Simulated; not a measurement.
# TmSe2Tl, PBE: a self-consistent calculation at fixed positions

Program: an electronic-structure code (development build), plane waves with its own PAW datasets. The cell is a known structure type with other elements put in, then strained and with its atoms displaced. It was generated, and needn't be a real material.

## Input

Lengths are in Å, energies in eV and positions fractional. Keys for the starting density, mixing and convergence are left out.

```yaml
crystal:
  lattice:
    - [1.980692, 3.505847, 0.13441]
    - [-2.0903, 3.569129, 0.083631]
    - [0.132427, -2.1206, 7.568769]
  atoms:
    - { symbol: Tm, position: [0.044251, 0.02711, 0.994533] }
    - { symbol: Se, position: [0.304796, 0.193005, 0.792351] }
    - { symbol: Se, position: [0.763112, 0.735843, 0.222769] }
    - { symbol: Tl, position: [0.532074, 0.447154, 0.483949] }
kpoints:
  mp_grid: { grid: [5, 5, 3], shift: [0.0, 0.5, 0.0] }
magnetization:
  spin_polarized: false
scf:
  occupations: { method: fermi_dirac }
  lower_state_search: "off"
hamiltonian:
  pseudopotentials: { kind: paw }
  xc: pbe
basis:
  ecutwfc: 420
```

## Result

- Free energy: -35297.8807 eV per cell, -8824.4702 eV per atom (its zero depends on the PAW datasets)
- Energy extrapolated to zero smearing: -35297.6726 eV per cell
- Valence electrons: 68
- k-points at the start of the run: 38
- Spin: not polarised

Electrons near each atom are the smooth valence density's integral over a sphere (radii in Å: Tm 1.40, Se 1.40, Tl 1.40). The spheres may overlap, only waves up to 11 Å⁻¹ are summed, and the values aren't ionic charges.

| Atom | Electrons |
|---|---|
| Tm 1 | 20.92 |
| Se 2 | 15.14 |
| Se 3 | 15.02 |
| Tl 4 | 11.19 |

Long-wave Fourier components of the smooth valence density, as its integral over the cell times exp(-iG·r), in electrons:

| h k l | d, Å | Re | Im |
|---|---|---|---|
| 0 0 1 | 7.628 | 16.3 | -0.72 |
| 0 0 2 | 3.814 | 3.47 | 5.07 |
| 0 1 0 | 3.537 | 12.4 | -4.85 |
| 1 0 0 | 3.465 | 5.47 | -2.43 |
| 1 1 -1 | 3.457 | 1.78 | -8.41 |
| 1 1 0 | 3.435 | -0.68 | -6.58 |
| 0 1 -1 | 3.405 | 2.78 | -7.59 |
| 1 0 -1 | 3.279 | 0.27 | -3.55 |
| 1 0 1 | 3.045 | 42.4 | -9.90 |
| 0 1 1 | 3.043 | 43.8 | 4.62 |
| 1 1 -2 | 2.924 | 39.4 | -6.05 |
| 1 1 1 | 2.884 | 3.07 | -7.59 |
| 0 1 -2 | 2.806 | -2.42 | -8.01 |
| 1 0 -2 | 2.700 | 2.12 | -1.90 |

This state isn't known to be the ground state.
